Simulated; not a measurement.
# H8Ba4, r2SCAN: a self-consistent calculation at fixed positions

Program: an electronic-structure code (development build), plane waves with its own PAW datasets. The cell is strained, with displaced atoms. It was generated, and needn't be a real material.

## Input

Lengths are in Å, energies in eV and positions fractional. Keys for the starting density, mixing and convergence are left out.

```yaml
crystal:
  lattice:
    - [6.669865, 0.005126, -0.003083]
    - [0.003146, 4.124572, -0.016306]
    - [-0.003567, -0.030743, 7.722208]
  atoms:
    - { symbol: H, position: [0.03004, 0.251963, 0.166218] }
    - { symbol: H, position: [0.49622, 0.743682, 0.666836] }
    - { symbol: H, position: [0.545125, 0.228273, 0.322791] }
    - { symbol: H, position: [0.978475, 0.736066, 0.775943] }
    - { symbol: Ba, position: [0.277222, 0.267264, 0.840176] }
    - { symbol: Ba, position: [0.242686, 0.73895, 0.392334] }
    - { symbol: Ba, position: [0.723785, 0.220307, 0.625413] }
    - { symbol: Ba, position: [0.768566, 0.806937, 0.10924] }
    - { symbol: H, position: [0.670066, 0.195134, 0.862375] }
    - { symbol: H, position: [0.859677, 0.737489, 0.450212] }
    - { symbol: H, position: [0.13451, 0.225966, 0.551308] }
    - { symbol: H, position: [0.381907, 0.716389, 0.095819] }
kpoints:
  mp_grid: { grid: [3, 5, 3], shift: [0.0, 0.5, 0.0] }
magnetization:
  spin_polarized: false
scf:
  occupations: { method: gaussian, width: 0.1473 }
  lower_state_search: "off"
hamiltonian:
  pseudopotentials: { kind: paw }
  xc: r2scan
basis:
  ecutwfc: 500
```

## Result

- Free energy: -23990.8358 eV per cell, -1999.2363 eV per atom (its zero depends on the PAW datasets)
- Energy extrapolated to zero smearing: -23990.8358 eV per cell
- Valence electrons: 48
- k-points at the start of the run: 23
- Spin: not polarised

Electrons near each atom are the smooth valence density's integral over a sphere (radii in Å: H 0.66, Ba 1.40). The spheres may overlap, only waves up to 11 Å⁻¹ are summed, and the values aren't ionic charges.

| Atom | Electrons |
|---|---|
| H 1 | 0.62 |
| H 2 | 0.66 |
| H 3 | 0.62 |
| H 4 | 0.61 |
| Ba 5 | 7.35 |
| Ba 6 | 7.37 |
| Ba 7 | 7.51 |
| Ba 8 | 7.34 |
| H 9 | 0.75 |
| H 10 | 0.65 |
| H 11 | 0.68 |
| H 12 | 0.64 |

Long-wave Fourier components of the smooth valence density, as its integral over the cell times exp(-iG·r), in electrons:

| h k l | d, Å | Re | Im |
|---|---|---|---|
| 0 0 1 | 7.722 | -2.24 | 2.64 |
| 1 0 0 | 6.670 | -1.22 | 0.46 |
| 1 0 -1 | 5.050 | -0.40 | 3.93 |
| 1 0 1 | 5.045 | 0.03 | -0.30 |
| 0 1 0 | 4.125 | 2.11 | -0.23 |
| 0 0 2 | 3.861 | -0.63 | -1.04 |
| 0 1 -1 | 3.650 | -10.6 | 0.74 |
| 0 1 1 | 3.626 | 11.7 | -0.09 |
| 1 1 0 | 3.510 | 0.21 | 5.25 |
| 1 -1 0 | 3.506 | -0.31 | 1.52 |
| 1 0 -2 | 3.343 | -12.2 | 1.67 |
| 1 0 2 | 3.340 | 14.0 | 0.67 |
| 2 0 0 | 3.335 | -13.2 | 0.24 |
| 1 1 -1 | 3.204 | -7.29 | 1.37 |

This state isn't known to be the ground state.
